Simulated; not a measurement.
# Tl4Pb2Hf2S8, r2SCAN: a self-consistent calculation at fixed positions

Program: an electronic-structure code (development build), plane waves with its own PAW datasets. The cell is strained, with displaced atoms. It was generated, and needn't be a real material.

## Input

Lengths are in Å, energies in eV and positions fractional. Keys for the starting density, mixing and convergence are left out.

```yaml
crystal:
  lattice:
    - [0.037321, 8.30217, -0.043829]
    - [7.819863, -4.115991, -0.128683]
    - [2.367019, 0.043798, -6.48847]
  atoms:
    - { symbol: Tl, position: [0.619073, 0.487472, 0.774738] }
    - { symbol: Tl, position: [0.13031, 0.489153, 0.737503] }
    - { symbol: Tl, position: [0.371835, 0.50303, 0.218315] }
    - { symbol: Tl, position: [0.874962, 0.493541, 0.272567] }
    - { symbol: Pb, position: [0.611291, 0.989694, 0.757809] }
    - { symbol: Pb, position: [0.379901, 0.010836, 0.254358] }
    - { symbol: Hf, position: [0.120203, 0.015539, 0.721596] }
    - { symbol: Hf, position: [0.883823, 0.002562, 0.24434] }
    - { symbol: S, position: [0.208753, 0.20616, 0.992542] }
    - { symbol: S, position: [0.004041, 0.80968, 0.504575] }
    - { symbol: S, position: [0.795066, 0.793299, 0.025205] }
    - { symbol: S, position: [0.981446, 0.175036, 0.484481] }
    - { symbol: S, position: [0.4555, 0.198835, 0.542617] }
    - { symbol: S, position: [0.236155, 0.790064, 0.96708] }
    - { symbol: S, position: [0.557668, 0.787194, 0.461843] }
    - { symbol: S, position: [0.777999, 0.230363, 0.022067] }
kpoints:
  mp_grid: { grid: [3, 3, 3], shift: [0.5, 0.5, 0.0] }
magnetization:
  spin_polarized: false
scf:
  occupations: { method: fermi_dirac, width: 0.0555 }
  lower_state_search: "off"
hamiltonian:
  pseudopotentials: { kind: paw }
  xc: r2scan
basis:
  ecutwfc: 500
```

## Result

- Free energy: -108404.8925 eV per cell, -6775.3058 eV per atom (its zero depends on the PAW datasets)
- Energy extrapolated to zero smearing: -108404.8925 eV per cell
- Valence electrons: 180
- k-points at the start of the run: 14
- Spin: not polarised

Electrons near each atom are the smooth valence density's integral over a sphere (radii in Å: Tl 1.40, Pb 1.40, Hf 1.40, S 1.32). The spheres may overlap, only waves up to 11 Å⁻¹ are summed, and the values aren't ionic charges.

| Atom | Electrons |
|---|---|
| Tl 1 | 11.16 |
| Tl 2 | 11.18 |
| Tl 3 | 11.15 |
| Tl 4 | 11.16 |
| Pb 5 | 11.85 |
| Pb 6 | 11.83 |
| Hf 7 | 23.75 |
| Hf 8 | 23.82 |
| S 9 | 5.36 |
| S 10 | 5.38 |
| S 11 | 5.33 |
| S 12 | 5.48 |
| S 13 | 5.35 |
| S 14 | 5.27 |
| S 15 | 5.30 |
| S 16 | 5.30 |

Long-wave Fourier components of the smooth valence density, as its integral over the cell times exp(-iG·r), in electrons:

| h k l | d, Å | Re | Im |
|---|---|---|---|
| 0 1 0 | 7.312 | 38.5 | -4.35 |
| 1 0 0 | 7.234 | 21.1 | -0.85 |
| 1 -1 0 | 7.205 | 23.6 | 1.82 |
| 0 0 1 | 6.441 | -1.44 | -0.65 |
| 0 1 1 | 6.031 | -3.84 | -0.75 |
| 1 0 1 | 5.332 | 15.5 | -0.26 |
| 1 -1 -1 | 5.264 | -18.0 | 3.48 |
| 1 -1 1 | 4.444 | 13.9 | 4.13 |
| 1 0 -1 | 4.417 | -21.6 | 4.17 |
| 1 1 0 | 4.212 | 14.8 | -2.55 |
| 1 -2 0 | 4.195 | 20.4 | 0.64 |
| 1 1 1 | 4.185 | 17.6 | 1.49 |
| 2 -1 0 | 4.151 | 5.47 | 0.68 |
| 0 1 -1 | 4.148 | -7.98 | 0.45 |

This state isn't known to be the ground state.
